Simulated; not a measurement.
# Mg25I10Al5, r2SCAN: a self-consistent calculation at fixed positions

Program: an electronic-structure code (development build), plane waves with its own PAW datasets. The cell is a slab in vacuum. It was generated, and needn't be a real material.

## Input

Lengths are in Å, energies in eV and positions fractional. Keys for the starting density, mixing and convergence are left out.

```yaml
crystal:
  lattice:
    - [4.058614, 0.0, 0.0]
    - [-2.110395, 10.029547, 0.0]
    - [0.0, 0.0, 35.96990716]
  atoms:
    - { symbol: Mg, position: [0.038573, 0.063459, 0.30162345] }
    - { symbol: Mg, position: [0.087708, 0.148633, 0.41136322] }
    - { symbol: Mg, position: [0.11057, 0.244017, 0.52047202] }
    - { symbol: Mg, position: [0.179757, 0.320805, 0.6337683] }
    - { symbol: Mg, position: [0.224861, 0.411647, 0.74381888] }
    - { symbol: I, position: [0.863379, 0.716946, 0.32151036] }
    - { symbol: I, position: [0.91473, 0.791326, 0.42915936] }
    - { symbol: I, position: [0.969432, 0.886477, 0.54256604] }
    - { symbol: I, position: [0.012957, 0.973247, 0.65299962] }
    - { symbol: I, position: [0.080983, 0.063255, 0.76369136] }
    - { symbol: I, position: [0.202998, 0.414558, 0.28191402] }
    - { symbol: I, position: [0.263829, 0.497092, 0.3934329] }
    - { symbol: I, position: [0.315983, 0.587119, 0.50206104] }
    - { symbol: I, position: [0.355837, 0.677024, 0.61339564] }
    - { symbol: I, position: [0.409447, 0.758518, 0.72327298] }
    - { symbol: Mg, position: [0.918336, 0.849908, 0.25646136] }
    - { symbol: Mg, position: [0.981566, 0.928314, 0.3666113] }
    - { symbol: Mg, position: [0.034527, 0.027122, 0.47983879] }
    - { symbol: Mg, position: [0.074838, 0.116012, 0.58855101] }
    - { symbol: Mg, position: [0.123624, 0.196873, 0.69684797] }
    - { symbol: Mg, position: [0.458915, 0.881864, 0.31024807] }
    - { symbol: Mg, position: [0.489629, 0.985264, 0.42291084] }
    - { symbol: Mg, position: [0.547395, 0.057331, 0.53235168] }
    - { symbol: Mg, position: [0.6007, 0.152404, 0.64292029] }
    - { symbol: Mg, position: [0.656628, 0.244168, 0.75685688] }
    - { symbol: Mg, position: [0.107658, 0.190241, 0.23630865] }
    - { symbol: Mg, position: [0.161548, 0.27797, 0.34822665] }
    - { symbol: Mg, position: [0.198324, 0.360837, 0.45794179] }
    - { symbol: Mg, position: [0.246331, 0.451844, 0.56995321] }
    - { symbol: Mg, position: [0.292188, 0.540746, 0.68165807] }
    - { symbol: Mg, position: [0.618671, 0.229184, 0.29174793] }
    - { symbol: Mg, position: [0.708156, 0.326451, 0.40211017] }
    - { symbol: Mg, position: [0.713357, 0.400574, 0.51284522] }
    - { symbol: Mg, position: [0.762185, 0.48925, 0.62593684] }
    - { symbol: Mg, position: [0.815711, 0.575603, 0.73287081] }
    - { symbol: Al, position: [0.508642, 0.017015, 0.24577144] }
    - { symbol: Al, position: [0.570281, 0.098536, 0.35762321] }
    - { symbol: Al, position: [0.60081, 0.192383, 0.46746998] }
    - { symbol: Al, position: [0.655976, 0.280552, 0.57711039] }
    - { symbol: Al, position: [0.693864, 0.366456, 0.69155481] }
kpoints:
  mp_grid: { grid: [5, 2, 1], shift: [0.0, 0.0, 0.0] }
magnetization:
  spin_polarized: false
scf:
  occupations: { method: fermi_dirac, width: 0.0102 }
  lower_state_search: "off"
hamiltonian:
  pseudopotentials: { kind: paw }
  xc: r2scan
efield:
  axis: 3
  dipole_correction: true
basis:
  ecutwfc: 500
```

## Result

- Free energy: -126131.4854 eV per cell, -3153.2871 eV per atom (its zero depends on the PAW datasets)
- Energy extrapolated to zero smearing: -126131.4802 eV per cell
- Valence electrons: 435
- k-points at the start of the run: 6
- Spin: not polarised

Electrons near each atom are the smooth valence density's integral over a sphere (radii in Å: Mg 1.40, I 1.40, Al 1.40). The spheres may overlap, only waves up to 11 Å⁻¹ are summed, and the values aren't ionic charges.

| Atom | Electrons |
|---|---|
| Mg 1 | 9.47 |
| Mg 2 | 9.47 |
| Mg 3 | 9.53 |
| Mg 4 | 9.51 |
| Mg 5 | 9.29 |
| I 6 | 15.30 |
| I 7 | 15.23 |
| I 8 | 15.27 |
| I 9 | 15.25 |
| I 10 | 15.21 |
| I 11 | 15.23 |
| I 12 | 15.28 |
| I 13 | 15.23 |
| I 14 | 15.23 |
| I 15 | 15.22 |
| Mg 16 | 9.08 |
| Mg 17 | 9.34 |
| Mg 18 | 9.31 |
| Mg 19 | 9.29 |
| Mg 20 | 9.30 |
| Mg 21 | 9.33 |
| Mg 22 | 9.29 |
| Mg 23 | 9.29 |
| Mg 24 | 9.31 |
| Mg 25 | 9.10 |
| Mg 26 | 9.02 |
| Mg 27 | 9.28 |
| Mg 28 | 9.35 |
| Mg 29 | 9.26 |
| Mg 30 | 9.33 |
| Mg 31 | 9.27 |
| Mg 32 | 9.32 |
| Mg 33 | 9.34 |
| Mg 34 | 9.27 |
| Mg 35 | 9.18 |
| Al 36 | 2.15 |
| Al 37 | 2.36 |
| Al 38 | 2.44 |
| Al 39 | 2.41 |
| Al 40 | 2.44 |

Long-wave Fourier components of the smooth valence density, as its integral over the cell times exp(-iG·r), in electrons:

| h k l | d, Å | Re | Im |
|---|---|---|---|
| 0 0 1 | 35.970 | -246 | 12.8 |
| 0 0 2 | 17.985 | -41.2 | 4.84 |
| 0 0 3 | 11.990 | 73.4 | -13.4 |
| 0 1 0 | 10.030 | 13.6 | -39.8 |
| 0 1 1 | 9.661 | 1.78 | 0.56 |
| 0 1 -1 | 9.661 | -4.35 | 32.3 |
| 0 0 4 | 8.992 | 37.6 | -7.97 |
| 0 1 2 | 8.760 | -9.28 | 19.5 |
| 0 1 -2 | 8.760 | -6.13 | -4.22 |
| 0 1 3 | 7.693 | -2.96 | 12.0 |
| 0 1 -3 | 7.693 | -6.17 | 0.45 |
| 0 0 5 | 7.194 | -33.7 | 10.3 |
| 0 1 4 | 6.695 | 4.53 | -22.9 |
| 0 1 -4 | 6.695 | 6.58 | -1.53 |

This state isn't known to be the ground state.
